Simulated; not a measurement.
# Ba4As4Zn2, r2SCAN: a self-consistent calculation at fixed positions

Program: an electronic-structure code (development build), plane waves with its own PAW datasets. The cell matches entry 4315625 of the Crystallography Open Database, at 1.012 times its volume per atom.

## Input

Lengths are in Å, energies in eV and positions fractional. Keys for the starting density, mixing and convergence are left out.

```yaml
crystal:
  lattice:
    - [0.0, 0.0, 6.568038]
    - [6.727193, -3.453215, 3.284019]
    - [6.727193, 3.453215, -3.284019]
  atoms:
    - { symbol: Ba, position: [0.30525, 0.05533, 0.66583] }
    - { symbol: Ba, position: [0.69475, 0.94467, 0.33417] }
    - { symbol: Ba, position: [0.19475, 0.66583, 0.05533] }
    - { symbol: Ba, position: [0.80525, 0.33417, 0.94467] }
    - { symbol: As, position: [0.2974, 0.81087, 0.40567] }
    - { symbol: As, position: [0.7026, 0.18913, 0.59433] }
    - { symbol: As, position: [0.2026, 0.40567, 0.81087] }
    - { symbol: As, position: [0.7974, 0.59433, 0.18913] }
    - { symbol: Zn, position: [0.25, 0.5, 0.5] }
    - { symbol: Zn, position: [0.75, 0.5, 0.5] }
kpoints:
  mp_grid: { grid: [4, 3, 3], shift: [0.5, 0.0, 0.0] }
magnetization:
  spin_polarized: false
scf:
  occupations: { method: fermi_dirac }
  lower_state_search: "off"
hamiltonian:
  pseudopotentials: { kind: paw }
  xc: r2scan
basis:
  ecutwfc: 500
```

## Result

- Free energy: -49979.1649 eV per cell, -4997.9165 eV per atom (its zero depends on the PAW datasets)
- Energy extrapolated to zero smearing: -49979.1641 eV per cell
- Valence electrons: 124
- k-points at the start of the run: 12
- Spin: not polarised

Electrons near each atom are the smooth valence density's integral over a sphere (radii in Å: Ba 1.40, As 1.40, Zn 1.40). The spheres may overlap, only waves up to 11 Å⁻¹ are summed, and the values aren't ionic charges.

| Atom | Electrons |
|---|---|
| Ba 1 | 7.36 |
| Ba 2 | 7.36 |
| Ba 3 | 7.36 |
| Ba 4 | 7.36 |
| As 5 | 14.14 |
| As 6 | 14.14 |
| As 7 | 14.14 |
| As 8 | 14.14 |
| Zn 9 | 11.31 |
| Zn 10 | 11.31 |

Long-wave Fourier components of the smooth valence density, as the integral over the cell of the density times exp(-iG·r), in electrons:

| h k l | d, Å | Re | Im |
|---|---|---|---|
| 0 1 1 | 6.727 | 28.1 | 0.00 |
| 0 1 0 | 6.144 | -27.7 | 0.00 |
| 0 0 1 | 6.144 | -27.7 | 0.00 |
| 1 2 0 | 3.885 | 25.6 | 0.00 |
| 1 0 -2 | 3.885 | -25.6 | 0.00 |
| 1 -1 -1 | 3.885 | 25.6 | 0.00 |
| 1 1 1 | 3.885 | -25.6 | 0.00 |
| 0 2 1 | 3.761 | -18.0 | 0.00 |
| 0 1 2 | 3.761 | -18.0 | 0.00 |
| 0 1 -1 | 3.453 | -31.9 | 0.00 |
| 0 2 2 | 3.364 | -37.5 | 0.00 |
| 2 1 -1 | 3.284 | 41.4 | 0.00 |
| 0 2 0 | 3.072 | 11.8 | 0.00 |
| 0 0 2 | 3.072 | 11.8 | 0.00 |

This state isn't known to be the ground state.
